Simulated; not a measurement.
# S3Sc, r2SCAN: a self-consistent calculation at fixed positions

Program: an electronic-structure code (development build), plane waves with its own PAW datasets. The cell is disordered. It was generated, and needn't be a real material.

## Input

Lengths are in Å, energies in eV and positions fractional. Keys for the starting density, mixing and convergence are left out.

```yaml
crystal:
  lattice:
    - [4.320256, 0.014926, 0.026788]
    - [-0.336866, 4.346736, 1.504428]
    - [0.507218, 0.302262, 4.602053]
  atoms:
    - { symbol: S, position: [0.212592, 0.521771, 0.132342] }
    - { symbol: S, position: [0.796603, 0.681041, 0.804988] }
    - { symbol: S, position: [0.851009, 0.028139, 0.229726] }
    - { symbol: Sc, position: [0.400484, 0.183286, 0.730218] }
kpoints:
  mp_grid: { grid: [4, 4, 4], shift: [0.5, 0.0, 0.5] }
magnetization:
  spin_polarized: false
scf:
  occupations: { method: fermi_dirac }
  lower_state_search: "off"
hamiltonian:
  pseudopotentials: { kind: paw }
  xc: r2scan
basis:
  ecutwfc: 500
```

## Result

- Free energy: -4858.8435 eV per cell, -1214.7109 eV per atom (its zero depends on the PAW datasets)
- Energy extrapolated to zero smearing: -4858.8000 eV per cell
- Valence electrons: 29
- k-points at the start of the run: 32
- Spin: not polarised

Electrons near each atom are the smooth valence density's integral over a sphere (radii in Å: S 1.32, Sc 1.40). The spheres may overlap, only waves up to 11 Å⁻¹ are summed, and the values aren't ionic charges.

| Atom | Electrons |
|---|---|
| S 1 | 5.22 |
| S 2 | 5.18 |
| S 3 | 5.14 |
| Sc 4 | 9.15 |

Long-wave Fourier components of the smooth valence density, as its integral over the cell times exp(-iG·r), in electrons:

| h k l | d, Å | Re | Im |
|---|---|---|---|
| 1 0 0 | 4.260 | -2.00 | -1.48 |
| 0 0 1 | 4.247 | 3.59 | 4.59 |
| 0 1 0 | 4.240 | 1.53 | -3.70 |
| 0 1 1 | 3.837 | 0.55 | 2.82 |
| 1 0 1 | 3.268 | 2.92 | -7.00 |
| 1 -1 0 | 3.205 | 3.71 | -3.03 |
| 1 1 1 | 2.892 | 0.72 | -7.63 |
| 1 1 0 | 2.838 | -5.91 | 6.71 |
| 1 -1 -1 | 2.811 | -10.7 | -0.52 |
| 1 0 -1 | 2.801 | -0.21 | 5.67 |
| 0 1 -1 | 2.547 | -4.49 | 0.34 |
| 1 -1 1 | 2.364 | 8.10 | 3.21 |
| 0 1 2 | 2.287 | -4.34 | 3.60 |
| 0 2 1 | 2.284 | 4.85 | -6.24 |

This state isn't known to be the ground state.
